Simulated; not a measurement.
# S8Cu4Sb2Ta2, a composed functional: a self-consistent calculation at fixed positions

Program: an electronic-structure code (development build), plane waves with its own PAW datasets. The cell is a known structure type with other elements put in, at an estimated volume. It was generated, and needn't be a real material.

## Input

Lengths are in Å, energies in eV and positions fractional. Keys for the starting density, mixing and convergence are left out.

```yaml
crystal:
  lattice:
    - [5.592277, 0.0, 0.0]
    - [2.796139, -9.159468, 0.0]
    - [0.0, 0.0, -7.479658]
  atoms:
    - { symbol: S, position: [0.862, 0.78, 0.0018] }
    - { symbol: S, position: [0.862, 0.78, 0.4982] }
    - { symbol: S, position: [0.642, 0.22, 0.9982] }
    - { symbol: S, position: [0.642, 0.22, 0.5018] }
    - { symbol: S, position: [0.458, 0.588, 0.75] }
    - { symbol: S, position: [0.046, 0.412, 0.25] }
    - { symbol: S, position: [0.269, 0.992, 0.75] }
    - { symbol: S, position: [0.261, 0.008, 0.25] }
    - { symbol: Cu, position: [0.1096, 0.7828, 0.75] }
    - { symbol: Cu, position: [0.8924, 0.2172, 0.25] }
    - { symbol: Cu, position: [0.534, 0.0, 0.0] }
    - { symbol: Cu, position: [0.534, 0.0, 0.5] }
    - { symbol: Sb, position: [0.0762, 0.3636, 0.75] }
    - { symbol: Sb, position: [0.4398, 0.6364, 0.25] }
    - { symbol: Ta, position: [0.6124, 0.7732, 0.75] }
    - { symbol: Ta, position: [0.3856, 0.2268, 0.25] }
kpoints:
  mp_grid: { grid: [4, 2, 3], shift: [0.0, 0.0, 0.5] }
magnetization:
  spin_polarized: false
scf:
  occupations: { method: fermi_dirac }
  lower_state_search: "off"
hamiltonian:
  pseudopotentials: { kind: paw }
  xc: { exchange: { pbe: 0.18, rpbe: 0.82 }, correlation: pbe }
total_charge: 1
basis:
  ecutwfc: 420
```

## Result

- Free energy: -66636.1713 eV per cell, -4164.7607 eV per atom (its zero depends on the PAW datasets)
- Energy extrapolated to zero smearing: -66635.9770 eV per cell
- Valence electrons: 179
- k-points at the start of the run: 12
- Spin: not polarised

Electrons near each atom are the smooth valence density's integral over a sphere (radii in Å: S 1.32, Cu 1.40, Sb 1.40, Ta 1.40). The spheres may overlap, only waves up to 11 Å⁻¹ are summed, and the values aren't ionic charges.

| Atom | Electrons |
|---|---|
| S 1 | 5.36 |
| S 2 | 5.36 |
| S 3 | 5.36 |
| S 4 | 5.36 |
| S 5 | 5.44 |
| S 6 | 5.44 |
| S 7 | 5.37 |
| S 8 | 5.37 |
| Cu 9 | 18.73 |
| Cu 10 | 18.73 |
| Cu 11 | 18.64 |
| Cu 12 | 18.64 |
| Sb 13 | 12.60 |
| Sb 14 | 12.60 |
| Ta 15 | 11.48 |
| Ta 16 | 11.48 |

Long-wave Fourier components of the smooth valence density, as its integral over the cell times exp(-iG·r), in electrons:

| h k l | d, Å | Re | Im |
|---|---|---|---|
| 0 1 0 | 9.159 | 35.3 | 0.00 |
| 0 1 1 | 5.793 | -41.4 | 0.00 |
| 0 1 -1 | 5.793 | 41.4 | 0.00 |
| 1 0 0 | 5.349 | -23.5 | -0.45 |
| 1 1 0 | 5.349 | -23.5 | -0.45 |
| 0 2 0 | 4.580 | -21.7 | 0.00 |
| 1 0 1 | 4.351 | 9.88 | 11.8 |
| 1 0 -1 | 4.351 | -9.88 | -11.8 |
| 1 1 1 | 4.351 | -9.88 | -11.8 |
| 1 1 -1 | 4.351 | 9.88 | 11.8 |
| 1 -1 0 | 4.124 | -37.0 | 18.3 |
| 1 2 0 | 4.124 | -37.0 | 18.3 |
| 0 2 1 | 3.906 | -32.4 | 0.00 |
| 0 2 -1 | 3.906 | 32.4 | 0.00 |

This state isn't known to be the ground state.
